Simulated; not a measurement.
# KAlS2O8, PBE: a self-consistent calculation at fixed positions

Program: an electronic-structure code (development build), plane waves with its own PAW datasets. The cell matches entry 1011235 of the Crystallography Open Database, at 0.976 times its volume per atom.

## Input

Lengths are in Å, energies in eV and positions fractional. Keys for the starting density, mixing and convergence are left out.

```yaml
crystal:
  lattice:
    - [4.668725, 0.0, 0.0]
    - [-2.334363, 4.043239, 0.0]
    - [0.0, 0.0, 7.896951]
  atoms:
    - { symbol: K, position: [0.0, 0.0, 0.0] }
    - { symbol: Al, position: [0.0, 0.0, 0.5] }
    - { symbol: S, position: [0.3333, 0.6667, 0.222] }
    - { symbol: S, position: [0.6667, 0.3333, 0.778] }
    - { symbol: O, position: [0.3333, 0.6667, 0.016] }
    - { symbol: O, position: [0.6667, 0.3333, 0.984] }
    - { symbol: O, position: [0.328, 0.344, 0.317] }
    - { symbol: O, position: [0.656, 0.984, 0.317] }
    - { symbol: O, position: [0.016, 0.672, 0.317] }
    - { symbol: O, position: [0.344, 0.328, 0.683] }
    - { symbol: O, position: [0.984, 0.656, 0.683] }
    - { symbol: O, position: [0.672, 0.016, 0.683] }
kpoints:
  mp_grid: { grid: [5, 5, 3], shift: [0.0, 0.0, 0.5] }
magnetization:
  spin_polarized: false
scf:
  occupations: { method: fermi_dirac }
  lower_state_search: "off"
hamiltonian:
  pseudopotentials: { kind: paw }
  xc: pbe
basis:
  ecutwfc: 420
```

## Result

- Free energy: -8413.6072 eV per cell, -701.1339 eV per atom (its zero depends on the PAW datasets)
- Energy extrapolated to zero smearing: -8413.6072 eV per cell
- Valence electrons: 72
- k-points at the start of the run: 24
- Spin: not polarised

Electrons near each atom are the smooth valence density's integral over a sphere (radii in Å: K 1.40, Al 1.40, S 1.32, O 0.95). The spheres may overlap, only waves up to 11 Å⁻¹ are summed, and the values aren't ionic charges.

| Atom | Electrons |
|---|---|
| K 1 | 7.93 |
| Al 2 | 1.92 |
| S 3 | 7.24 |
| S 4 | 7.24 |
| O 5 | 5.65 |
| O 6 | 5.65 |
| O 7 | 5.68 |
| O 8 | 5.68 |
| O 9 | 5.68 |
| O 10 | 5.68 |
| O 11 | 5.68 |
| O 12 | 5.68 |

Long-wave Fourier components of the smooth valence density, as its integral over the cell times exp(-iG·r), in electrons:

| h k l | d, Å | Re | Im |
|---|---|---|---|
| 0 0 1 | 7.897 | 4.97 | 0.00 |
| 0 1 0 | 4.043 | -1.58 | 0.00 |
| 1 0 0 | 4.043 | -1.58 | 0.00 |
| 1 -1 0 | 4.043 | -1.59 | 0.00 |
| 0 0 2 | 3.949 | -9.58 | 0.00 |
| 0 1 1 | 3.599 | 7.15 | 0.00 |
| 0 1 -1 | 3.599 | -7.09 | 0.00 |
| 1 0 1 | 3.599 | -7.09 | 0.00 |
| 1 0 -1 | 3.599 | 7.15 | 0.00 |
| 1 -1 1 | 3.599 | 7.14 | 0.00 |
| 1 -1 -1 | 3.599 | -7.09 | 0.00 |
| 0 1 2 | 2.825 | 4.49 | 0.00 |
| 0 1 -2 | 2.825 | 1.08 | 0.00 |
| 1 0 2 | 2.825 | 1.08 | 0.00 |

This state isn't known to be the ground state.
